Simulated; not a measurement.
# Nd2Mg4, r2SCAN: a self-consistent calculation at fixed positions

Program: an electronic-structure code (development build), plane waves with its own PAW datasets. The cell matches entry 1523878 of the Crystallography Open Database, at 0.969 times its volume per atom.

## Input

Lengths are in Å, energies in eV and positions fractional. Keys for the starting density, mixing and convergence are left out.

```yaml
crystal:
  lattice:
    - [0.0, 4.28564192, 4.28564192]
    - [4.28564192, 0.0, 4.28564192]
    - [4.28564192, 4.28564192, 0.0]
  atoms:
    - { symbol: Nd, position: [0.0, 0.0, 0.0], spin: 3.0 }
    - { symbol: Nd, position: [0.25, 0.25, 0.25], spin: 3.0 }
    - { symbol: Mg, position: [0.625, 0.625, 0.625] }
    - { symbol: Mg, position: [0.125, 0.625, 0.625] }
    - { symbol: Mg, position: [0.625, 0.625, 0.125] }
    - { symbol: Mg, position: [0.625, 0.125, 0.625] }
kpoints:
  mp_grid: { grid: [4, 4, 4], shift: [0.0, 0.0, 0.0] }
magnetization:
  spin_polarized: true
scf:
  occupations: { method: fermi_dirac }
hamiltonian:
  pseudopotentials: { kind: paw }
  xc: r2scan
basis:
  ecutwfc: 500
```

## Result

- Free energy: -22397.0196 eV per cell, -3732.8366 eV per atom (its zero depends on the PAW datasets)
- Energy extrapolated to zero smearing: -22396.8806 eV per cell
- Valence electrons: 68
- k-points at the start of the run: 36 (the crystal's symmetry wasn't imposed)
- Spin: collinear
- Total spin moment of the cell: about 8.0 μB

Electrons near each atom are the smooth valence density's integral over a sphere (radii in Å: Nd 1.40, Mg 1.40). The spheres may overlap, only waves up to 11 Å⁻¹ are summed, and the values aren't ionic charges. The spin moments are the program's own, from other spheres that don't overlap.

| Atom | Electrons | Spin moment, μB |
|---|---|---|
| Nd 1 | 11.56 | 3.64 |
| Nd 2 | 11.56 | 3.64 |
| Mg 3 | 8.96 | 0.02 |
| Mg 4 | 8.96 | 0.02 |
| Mg 5 | 8.96 | 0.02 |
| Mg 6 | 8.96 | 0.02 |

Long-wave Fourier components of the smooth valence density, as its integral over the cell times exp(-iG·r), in electrons:

| h k l | d, Å | Re | Im |
|---|---|---|---|
| 0 0 1 | 4.949 | -1.91 | 1.91 |
| 0 1 0 | 4.949 | -1.91 | 1.91 |
| 1 0 0 | 4.949 | -1.91 | 1.91 |
| 1 1 1 | 4.949 | -1.91 | -1.91 |
| 0 1 -1 | 3.030 | 13.2 | 0.00 |
| 1 0 -1 | 3.030 | 13.2 | 0.00 |
| 1 1 2 | 3.030 | 13.2 | 0.00 |
| 1 2 1 | 3.030 | 13.2 | 0.00 |
| 1 -1 0 | 3.030 | 13.2 | 0.00 |
| 2 1 1 | 3.030 | 13.2 | 0.00 |
| 0 1 2 | 2.584 | 14.8 | 14.8 |
| 0 2 1 | 2.584 | 14.8 | 14.8 |
| 1 0 2 | 2.584 | 14.7 | 14.7 |
| 1 1 -1 | 2.584 | 14.8 | -14.7 |

This state isn't known to be the ground state. An open f shell has many self-consistent states, and a run often ends in a higher one.
